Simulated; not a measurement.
# Nb2P2S2, a composed functional: a self-consistent calculation at fixed positions

Program: an electronic-structure code (development build), plane waves with its own PAW datasets. The cell is strained, with displaced atoms. It was generated, and needn't be a real material.

## Input

Lengths are in Å, energies in eV and positions fractional. Keys for the starting density, mixing and convergence are left out.

```yaml
crystal:
  lattice:
    - [0.006339, -0.048594, 4.609544]
    - [3.407014, 0.035102, 0.004612]
    - [1.760985, 5.890862, -2.363556]
  atoms:
    - { symbol: Nb, position: [0.626884, 0.853879, 0.258163], spin: 1.0 }
    - { symbol: Nb, position: [0.379052, 0.119263, 0.748096], spin: 1.0 }
    - { symbol: P, position: [0.230533, 0.504889, 0.989181], spin: 0.0 }
    - { symbol: P, position: [0.759086, 0.508459, 0.00386], spin: 0.0 }
    - { symbol: S, position: [0.2222, 0.800243, 0.436656], spin: 0.0 }
    - { symbol: S, position: [0.781406, 0.214389, 0.584123], spin: 0.0 }
kpoints:
  mp_grid: { grid: [4, 6, 3], shift: [0, 0, 0] }
magnetization:
  spin_polarized: true
scf:
  occupations: { method: cold, width: 0.2508 }
hamiltonian:
  pseudopotentials: { kind: paw }
  xc:
    exchange: pbe
    correlation: pbe
    exx: { coeff: 0.223, omega: 0.146 }
basis:
  ecutwfc: 420
```

## Result

- Free energy: -12430.4876 eV per cell, -2071.7479 eV per atom (its zero depends on the PAW datasets)
- Energy extrapolated to zero smearing: -12430.4842 eV per cell
- Valence electrons: 48
- k-points at the start of the run: 38
- Spin: collinear, with every site's spin moment under 0.01 μB

Electrons near each atom are the smooth valence density's integral over a sphere (radii in Å: Nb 1.40, P 1.39, S 1.32). The spheres may overlap, only waves up to 11 Å⁻¹ are summed, and the values aren't ionic charges.

| Atom | Electrons |
|---|---|
| Nb 1 | 11.50 |
| Nb 2 | 11.65 |
| P 3 | 5.02 |
| P 4 | 5.07 |
| S 5 | 5.60 |
| S 6 | 5.60 |

Long-wave Fourier components of the smooth valence density, as its integral over the cell times exp(-iG·r), in electrons:

| h k l | d, Å | Re | Im |
|---|---|---|---|
| 0 0 1 | 5.847 | -1.66 | 0.75 |
| 1 0 -1 | 4.319 | -10.1 | 0.12 |
| 1 0 0 | 4.257 | -11.1 | 0.24 |
| 0 1 1 | 3.289 | 7.60 | 0.68 |
| 0 1 0 | 3.252 | 7.30 | 0.94 |
| 1 0 -2 | 3.008 | 6.54 | -0.20 |
| 1 0 1 | 2.946 | 6.80 | -0.12 |
| 0 0 2 | 2.924 | -6.68 | 0.26 |
| 1 1 0 | 2.743 | -7.94 | -1.07 |
| 1 -1 -1 | 2.735 | -7.71 | 1.47 |
| 0 1 2 | 2.592 | -12.7 | 0.07 |
| 0 1 -1 | 2.539 | -12.8 | -0.79 |
| 1 -1 -2 | 2.506 | -2.90 | -0.53 |
| 1 1 1 | 2.488 | -3.82 | 0.37 |

This state isn't known to be the ground state.
